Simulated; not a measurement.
# HF2Na, PBE: a self-consistent calculation at fixed positions

Program: an electronic-structure code (development build), plane waves with its own PAW datasets. The cell matches entry 1541847 of the Crystallography Open Database, at 0.976 times its volume per atom.

## Input

Lengths are in Å, energies in eV and positions fractional. Keys for the starting density, mixing and convergence are left out.

```yaml
crystal:
  lattice:
    - [1.722813, 2.983997, 0.0]
    - [-1.722813, 2.983997, 0.0]
    - [0.0, -1.989328, 4.545895]
  atoms:
    - { symbol: H, position: [0.5, 0.5, 0.5] }
    - { symbol: F, position: [0.4176, 0.4176, 0.2528] }
    - { symbol: F, position: [0.5824, 0.5824, 0.7472] }
    - { symbol: Na, position: [0.0, 0.0, 0.0] }
kpoints:
  mp_grid: { grid: [6, 6, 4], shift: [0.0, 0.0, 0.0] }
magnetization:
  spin_polarized: false
scf:
  occupations: { method: fermi_dirac }
  lower_state_search: "off"
hamiltonian:
  pseudopotentials: { kind: paw }
  xc: pbe
basis:
  ecutwfc: 420
```

## Result

- Free energy: -3122.4430 eV per cell, -780.6108 eV per atom (its zero depends on the PAW datasets)
- Energy extrapolated to zero smearing: -3122.4430 eV per cell
- Valence electrons: 24
- k-points at the start of the run: 47
- Spin: not polarised

Electrons near each atom are the smooth valence density's integral over a sphere (radii in Å: H 0.66, F 0.96, Na 1.40). The spheres may overlap, only waves up to 11 Å⁻¹ are summed, and the values aren't ionic charges.

| Atom | Electrons |
|---|---|
| H 1 | 0.96 |
| F 2 | 6.80 |
| F 3 | 6.80 |
| Na 4 | 8.42 |

Long-wave Fourier components of the smooth valence density, as its integral over the cell times exp(-iG·r), in electrons:

| h k l | d, Å | Re | Im |
|---|---|---|---|
| 0 0 1 | 4.546 | 6.75 | 0.00 |
| 0 1 0 | 2.915 | -3.30 | 0.00 |
| 1 0 0 | 2.915 | -3.30 | 0.00 |
| 1 1 -1 | 2.915 | -3.30 | 0.00 |
| 0 1 -1 | 2.734 | 12.2 | 0.00 |
| 1 0 -1 | 2.734 | 12.2 | 0.00 |
| 1 1 0 | 2.734 | 12.2 | 0.00 |
| 0 0 2 | 2.273 | -3.00 | 0.00 |
| 0 1 1 | 2.245 | 1.81 | 0.00 |
| 1 0 1 | 2.245 | 1.81 | 0.00 |
| 1 1 -2 | 2.245 | 1.81 | 0.00 |
| 0 1 -2 | 2.013 | 12.0 | 0.00 |
| 1 0 -2 | 2.013 | 12.0 | 0.00 |
| 1 1 1 | 2.013 | 12.0 | 0.00 |

This state isn't known to be the ground state.
